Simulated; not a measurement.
# PrPt5, PBE: a self-consistent calculation at fixed positions

Program: an electronic-structure code (development build), plane waves with its own PAW datasets. The cell is strained, with displaced atoms. It was generated, and needn't be a real material.

## Input

Lengths are in Å, energies in eV and positions fractional. Keys for the starting density, mixing and convergence are left out.

```yaml
crystal:
  lattice:
    - [2.630423, 4.561733, -0.00342]
    - [-2.656462, 4.576767, 0.006093]
    - [-0.0078, 0.001265, 4.285514]
  atoms:
    - { symbol: Pr, position: [0.003497, 0.002985, 0.007524] }
    - { symbol: Pt, position: [0.504492, 0.497779, 0.491497] }
    - { symbol: Pt, position: [0.504927, 1.6e-05, 0.507189] }
    - { symbol: Pt, position: [0.004137, 0.493628, 0.496057] }
    - { symbol: Pt, position: [0.341768, 0.325823, 0.991984] }
    - { symbol: Pt, position: [0.669156, 0.670881, 0.997973] }
kpoints:
  mp_grid: { grid: [4, 4, 4], shift: [0.5, 0.5, 0.5] }
magnetization:
  spin_polarized: true
scf:
  occupations: { method: fermi_dirac, width: 0.0123 }
hamiltonian:
  pseudopotentials: { kind: paw }
  xc: pbe
basis:
  ecutwfc: 420
```

## Result

- Free energy: -69553.2269 eV per cell, -11592.2045 eV per atom (its zero depends on the PAW datasets)
- Energy extrapolated to zero smearing: -69553.2251 eV per cell
- Valence electrons: 103
- k-points at the start of the run: 32
- Spin: collinear
- Total spin moment of the cell: about 2.0 μB

Electrons near each atom are the smooth valence density's integral over a sphere (radii in Å: Pr 1.40, Pt 1.40). The spheres may overlap, only waves up to 11 Å⁻¹ are summed, and the values aren't ionic charges. The spin moments are the program's own, from other spheres that don't overlap.

| Atom | Electrons | Spin moment, μB |
|---|---|---|
| Pr 1 | 10.43 | 1.96 |
| Pt 2 | 17.29 | -0.02 |
| Pt 3 | 17.32 | -0.02 |
| Pt 4 | 17.30 | -0.02 |
| Pt 5 | 17.29 | -0.03 |
| Pt 6 | 17.28 | -0.03 |

Long-wave Fourier components of the smooth valence density, as its integral over the cell times exp(-iG·r), in electrons:

| h k l | d, Å | Re | Im |
|---|---|---|---|
| 0 1 0 | 4.588 | -19.0 | -1.08 |
| 1 1 0 | 4.569 | -20.4 | 0.03 |
| 1 0 0 | 4.565 | -20.3 | 0.79 |
| 0 0 1 | 4.285 | -5.46 | 0.02 |
| 0 1 1 | 3.137 | 7.00 | 1.18 |
| 1 0 -1 | 3.129 | 5.18 | 0.76 |
| 1 1 1 | 3.127 | 5.14 | -1.48 |
| 0 1 -1 | 3.126 | 6.26 | -0.38 |
| 1 1 -1 | 3.125 | 5.96 | 1.47 |
| 1 0 1 | 3.120 | 5.84 | -0.94 |
| 1 2 0 | 2.646 | 13.8 | 0.28 |
| 1 -1 0 | 2.643 | 13.9 | -0.34 |
| 2 1 0 | 2.633 | 13.7 | -1.45 |
| 0 2 0 | 2.294 | 18.2 | 0.53 |

This state isn't known to be the ground state. An open f shell has many self-consistent states, and a run often ends in a higher one.
